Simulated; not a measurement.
# Tm2Pt4, PBEsol: a self-consistent calculation at fixed positions

Program: an electronic-structure code (development build), plane waves with its own PAW datasets. The cell is a slab in vacuum. It was generated, and needn't be a real material.

## Input

Lengths are in Å, energies in eV and positions fractional. Keys for the starting density, mixing and convergence are left out.

```yaml
crystal:
  lattice:
    - [5.42432, 0.0, 0.0]
    - [2.800169, -4.442809, 0.0]
    - [0.0, 0.0, 15.695428]
  atoms:
    - { symbol: Tm, position: [0.05167, 0.079979, 0.051996], spin: 2.0 }
    - { symbol: Tm, position: [0.393824, 0.400976, 0.125589], spin: 2.0 }
    - { symbol: Pt, position: [0.82177, 0.905514, 0.230048] }
    - { symbol: Pt, position: [0.848718, 0.429059, 0.209882] }
    - { symbol: Pt, position: [0.702075, 0.746711, 0.078394] }
    - { symbol: Pt, position: [0.39087, 0.908157, 0.221574] }
kpoints:
  mp_grid: { grid: [4, 4, 1], shift: [0.0, 0.5, 0.0] }
magnetization:
  spin_polarized: true
scf:
  occupations: { method: fermi_dirac }
hamiltonian:
  pseudopotentials: { kind: paw }
  xc: pbesol
basis:
  ecutwfc: 420
```

## Result

- Free energy: -75125.7078 eV per cell, -12520.9513 eV per atom (its zero depends on the PAW datasets)
- Energy extrapolated to zero smearing: -75125.4097 eV per cell
- Valence electrons: 118
- k-points at the start of the run: 8
- Spin: collinear
- Total spin moment of the cell: about 2.8 μB

Electrons near each atom are the smooth valence density's integral over a sphere (radii in Å: Tm 1.40, Pt 1.40). The spheres may overlap, only waves up to 11 Å⁻¹ are summed, and the values aren't ionic charges. The spin moments are the program's own, from other spheres that don't overlap.

| Atom | Electrons | Spin moment, μB |
|---|---|---|
| Tm 1 | 20.84 | 1.33 |
| Tm 2 | 20.90 | 1.41 |
| Pt 3 | 17.16 | 0.02 |
| Pt 4 | 17.26 | 0.02 |
| Pt 5 | 17.07 | 0.03 |
| Pt 6 | 17.26 | 0.02 |

Long-wave Fourier components of the smooth valence density, as its integral over the cell times exp(-iG·r), in electrons:

| h k l | d, Å | Re | Im |
|---|---|---|---|
| 0 0 1 | 15.695 | 62.5 | -83.6 |
| 0 0 2 | 7.848 | -20.2 | -66.3 |
| 0 0 3 | 5.232 | -25.4 | -7.46 |
| 1 1 0 | 4.670 | -4.59 | -14.0 |
| 1 0 0 | 4.589 | 2.17 | 11.5 |
| 1 1 1 | 4.476 | -4.60 | -1.40 |
| 1 1 -1 | 4.476 | 8.69 | -15.6 |
| 0 1 0 | 4.443 | 11.6 | 3.79 |
| 1 0 1 | 4.404 | 14.5 | 4.48 |
| 1 0 -1 | 4.404 | -7.54 | -2.30 |
| 0 1 1 | 4.275 | 10.2 | -8.00 |
| 0 1 -1 | 4.275 | -0.45 | 2.35 |
| 1 1 2 | 4.013 | 8.20 | -1.31 |
| 1 1 -2 | 4.013 | 12.0 | -3.54 |

This state isn't known to be the ground state. An open f shell has many self-consistent states, and a run often ends in a higher one.
